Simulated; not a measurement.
# Ga4CaBaZn8, r2SCAN: a self-consistent calculation at fixed positions

Program: an electronic-structure code (development build), plane waves with its own PAW datasets. The cell is a known structure type with other elements put in, at an estimated volume. It was generated, and needn't be a real material.

## Input

Lengths are in Å, energies in eV and positions fractional. Keys for the starting density, mixing and convergence are left out.

```yaml
crystal:
  lattice:
    - [0.0, 0.0, 5.536394]
    - [4.426916, -4.939095, 2.768197]
    - [4.426916, 4.939095, -2.768197]
  atoms:
    - { symbol: Ga, position: [0.6284, 0.1244, 0.4588] }
    - { symbol: Ga, position: [0.294, 0.8756, 0.5412] }
    - { symbol: Ga, position: [0.6284, 0.5412, 0.8756] }
    - { symbol: Ga, position: [0.294, 0.4588, 0.1244] }
    - { symbol: Ca, position: [0.9339, 0.5, 0.5] }
    - { symbol: Ba, position: [0.0, 0.0, 0.0] }
    - { symbol: Zn, position: [0.2746, 0.1245, 0.4633] }
    - { symbol: Zn, position: [0.9358, 0.8755, 0.5367] }
    - { symbol: Zn, position: [0.2746, 0.5367, 0.8755] }
    - { symbol: Zn, position: [0.9358, 0.4633, 0.1245] }
    - { symbol: Zn, position: [0.4086, 0.6704, 0.3296] }
    - { symbol: Zn, position: [0.7494, 0.3296, 0.6704] }
    - { symbol: Zn, position: [0.581, 0.1872, 0.1872] }
    - { symbol: Zn, position: [0.581, 0.8128, 0.8128] }
kpoints:
  mp_grid: { grid: [4, 3, 3], shift: [0.0, 0.5, 0.5] }
magnetization:
  spin_polarized: false
scf:
  occupations: { method: fermi_dirac }
  lower_state_search: "off"
hamiltonian:
  pseudopotentials: { kind: paw }
  xc: r2scan
basis:
  ecutwfc: 500
```

## Result

- Free energy: -49527.9023 eV per cell, -3537.7073 eV per atom (its zero depends on the PAW datasets)
- Energy extrapolated to zero smearing: -49527.8333 eV per cell
- Valence electrons: 168
- k-points at the start of the run: 14
- Spin: not polarised

Electrons near each atom are the smooth valence density's integral over a sphere (radii in Å: Ga 1.40, Ca 1.40, Ba 1.40, Zn 1.40). The spheres may overlap, only waves up to 11 Å⁻¹ are summed, and the values aren't ionic charges.

| Atom | Electrons |
|---|---|
| Ga 1 | 13.82 |
| Ga 2 | 13.82 |
| Ga 3 | 13.82 |
| Ga 4 | 13.82 |
| Ca 5 | 8.77 |
| Ba 6 | 7.48 |
| Zn 7 | 12.19 |
| Zn 8 | 12.19 |
| Zn 9 | 12.19 |
| Zn 10 | 12.19 |
| Zn 11 | 12.22 |
| Zn 12 | 12.22 |
| Zn 13 | 12.01 |
| Zn 14 | 12.01 |

Long-wave Fourier components of the smooth valence density, as its integral over the cell times exp(-iG·r), in electrons:

| h k l | d, Å | Re | Im |
|---|---|---|---|
| 0 0 1 | 6.593 | -14.9 | 0.00 |
| 0 1 0 | 6.593 | -14.9 | 0.00 |
| 0 1 -1 | 4.939 | -21.0 | 0.00 |
| 1 0 0 | 4.830 | -19.1 | 0.24 |
| 1 1 -1 | 4.830 | -19.2 | 0.23 |
| 1 0 -1 | 4.694 | 12.6 | 0.65 |
| 1 1 0 | 4.694 | 12.6 | 0.65 |
| 0 1 1 | 4.427 | -52.7 | 0.00 |
| 1 0 1 | 3.403 | -16.9 | 1.06 |
| 1 1 -2 | 3.403 | -16.9 | 1.05 |
| 1 2 -1 | 3.403 | -16.9 | 1.05 |
| 1 -1 0 | 3.403 | -16.9 | 1.06 |
| 0 0 2 | 3.297 | 20.7 | 0.00 |
| 0 2 0 | 3.297 | 20.7 | 0.00 |

This state isn't known to be the ground state.
